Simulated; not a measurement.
# Ga8Cu4, r2SCAN: a self-consistent calculation at fixed positions

Program: an electronic-structure code (development build), plane waves with its own PAW datasets. The cell is strained, with displaced atoms. It was generated, and needn't be a real material.

## Input

Lengths are in Å, energies in eV and positions fractional. Keys for the starting density, mixing and convergence are left out.

```yaml
crystal:
  lattice:
    - [5.520789, 2.832355, 0.053144]
    - [0.039823, 5.585065, 0.074089]
    - [2.767048, 0.096344, 5.74776]
  atoms:
    - { symbol: Ga, position: [0.089915, 0.195906, 0.296332] }
    - { symbol: Ga, position: [0.103536, 0.697323, 0.299508] }
    - { symbol: Ga, position: [0.584391, 0.503621, 0.31438] }
    - { symbol: Ga, position: [0.630056, 0.918321, 0.301602] }
    - { symbol: Ga, position: [0.384426, 0.035207, 0.70767] }
    - { symbol: Ga, position: [0.354156, 0.581297, 0.739084] }
    - { symbol: Ga, position: [0.881963, 0.29118, 0.739165] }
    - { symbol: Ga, position: [0.893832, 0.794593, 0.698086] }
    - { symbol: Cu, position: [0.037525, 0.989931, 0.964795] }
    - { symbol: Cu, position: [0.00776, 0.465504, 0.998262] }
    - { symbol: Cu, position: [0.502321, 0.231145, 0.017865] }
    - { symbol: Cu, position: [0.507005, 0.745534, 0.024679] }
kpoints:
  mp_grid: { grid: [4, 4, 3], shift: [0.0, 0.5, 0.5] }
magnetization:
  spin_polarized: false
scf:
  occupations: { method: fermi_dirac }
  lower_state_search: "off"
hamiltonian:
  pseudopotentials: { kind: paw }
  xc: r2scan
basis:
  ecutwfc: 500
```

## Result

- Free energy: -56846.5981 eV per cell, -4737.2165 eV per atom (its zero depends on the PAW datasets)
- Energy extrapolated to zero smearing: -56846.5437 eV per cell
- Valence electrons: 180
- k-points at the start of the run: 24
- Spin: not polarised

Electrons near each atom are the smooth valence density's integral over a sphere (radii in Å: Ga 1.40, Cu 1.40). The spheres may overlap, only waves up to 11 Å⁻¹ are summed, and the values aren't ionic charges.

| Atom | Electrons |
|---|---|
| Ga 1 | 12.20 |
| Ga 2 | 12.30 |
| Ga 3 | 12.28 |
| Ga 4 | 12.29 |
| Ga 5 | 12.36 |
| Ga 6 | 12.35 |
| Ga 7 | 12.32 |
| Ga 8 | 12.24 |
| Cu 9 | 19.08 |
| Cu 10 | 18.92 |
| Cu 11 | 18.70 |
| Cu 12 | 18.91 |

Long-wave Fourier components of the smooth valence density, as its integral over the cell times exp(-iG·r), in electrons:

| h k l | d, Å | Re | Im |
|---|---|---|---|
| 0 0 1 | 5.738 | 45.8 | 0.89 |
| 1 0 1 | 4.971 | 3.21 | 3.75 |
| 1 0 0 | 4.949 | 2.41 | -4.60 |
| 1 1 0 | 4.866 | -0.73 | -9.18 |
| 0 1 0 | 4.860 | 1.94 | 6.16 |
| 1 1 1 | 4.241 | -1.95 | 0.03 |
| 0 1 -1 | 4.117 | -3.41 | -11.7 |
| 0 1 1 | 3.402 | 2.95 | -1.60 |
| 1 1 -1 | 3.340 | 1.14 | -10.9 |
| 1 0 2 | 3.149 | -3.22 | 11.3 |
| 1 0 -1 | 3.132 | -3.56 | -11.8 |
| 2 1 1 | 3.066 | 1.68 | -7.27 |
| 1 -1 1 | 3.015 | 0.62 | -5.26 |
| 0 0 2 | 2.869 | -5.16 | 8.42 |

This state isn't known to be the ground state.
